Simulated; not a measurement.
# Pd2F8, PBE: a self-consistent calculation at fixed positions

Program: an electronic-structure code (development build), plane waves with its own PAW datasets. The cell is a known structure type with other elements put in, then strained and with its atoms displaced. It was generated, and needn't be a real material.

## Input

Lengths are in Å, energies in eV and positions fractional. Keys for the starting density, mixing and convergence are left out.

```yaml
crystal:
  lattice:
    - [0.014301, 4.572415, 2.820503]
    - [0.007207, -4.630924, 2.9156]
    - [4.679496, 0.032918, -2.849997]
  atoms:
    - { symbol: Pd, position: [0.995053, 0.004568, 0.992091] }
    - { symbol: Pd, position: [0.766987, 0.263759, 0.519484] }
    - { symbol: F, position: [0.289811, 0.008013, 0.317506] }
    - { symbol: F, position: [0.686388, 0.962487, 0.68876] }
    - { symbol: F, position: [0.719791, 0.946741, 0.189162] }
    - { symbol: F, position: [0.75296, 0.518243, 0.821473] }
    - { symbol: F, position: [0.772973, 0.493858, 0.320408] }
    - { symbol: F, position: [0.159302, 0.448865, 0.684665] }
    - { symbol: F, position: [0.189687, 0.411385, 0.174764] }
    - { symbol: F, position: [0.242634, 0.01815, 0.832403] }
kpoints:
  mp_grid: { grid: [4, 4, 4], shift: [0.5, 0.5, 0.5] }
magnetization:
  spin_polarized: false
scf:
  occupations: { method: fermi_dirac }
  lower_state_search: "off"
hamiltonian:
  pseudopotentials: { kind: paw }
  xc: pbe
basis:
  ecutwfc: 420
```

## Result

- Free energy: -20401.2551 eV per cell, -2040.1255 eV per atom (its zero depends on the PAW datasets)
- Energy extrapolated to zero smearing: -20401.2513 eV per cell
- Valence electrons: 92
- k-points at the start of the run: 32
- Spin: not polarised

Electrons near each atom are the smooth valence density's integral over a sphere (radii in Å: Pd 1.40, F 0.96). The spheres may overlap, only waves up to 11 Å⁻¹ are summed, and the values aren't ionic charges.

| Atom | Electrons |
|---|---|
| Pd 1 | 18.26 |
| Pd 2 | 18.36 |
| F 3 | 6.65 |
| F 4 | 6.69 |
| F 5 | 6.67 |
| F 6 | 6.68 |
| F 7 | 6.63 |
| F 8 | 6.80 |
| F 9 | 6.69 |
| F 10 | 6.72 |

Long-wave Fourier components of the smooth valence density, as its integral over the cell times exp(-iG·r), in electrons:

| h k l | d, Å | Re | Im |
|---|---|---|---|
| 0 0 1 | 4.690 | 0.99 | 2.28 |
| 1 -1 0 | 4.601 | -1.36 | 0.98 |
| 0 1 0 | 4.362 | 13.4 | -16.7 |
| 0 1 -1 | 4.342 | 14.9 | 13.2 |
| 1 0 0 | 4.302 | 17.2 | 15.0 |
| 1 0 -1 | 4.277 | 14.7 | -15.9 |
| 1 -1 1 | 3.287 | 26.8 | -1.10 |
| 1 -1 -1 | 3.282 | 27.4 | 1.72 |
| 1 1 -1 | 2.868 | 0.32 | -0.64 |
| 0 1 1 | 2.645 | 11.7 | 9.26 |
| 1 0 1 | 2.632 | 8.23 | -9.15 |
| 0 1 -2 | 2.631 | 11.9 | -11.0 |
| 1 -2 0 | 2.621 | 10.4 | -8.46 |
| 1 -2 1 | 2.618 | 10.4 | 12.0 |

This state isn't known to be the ground state.
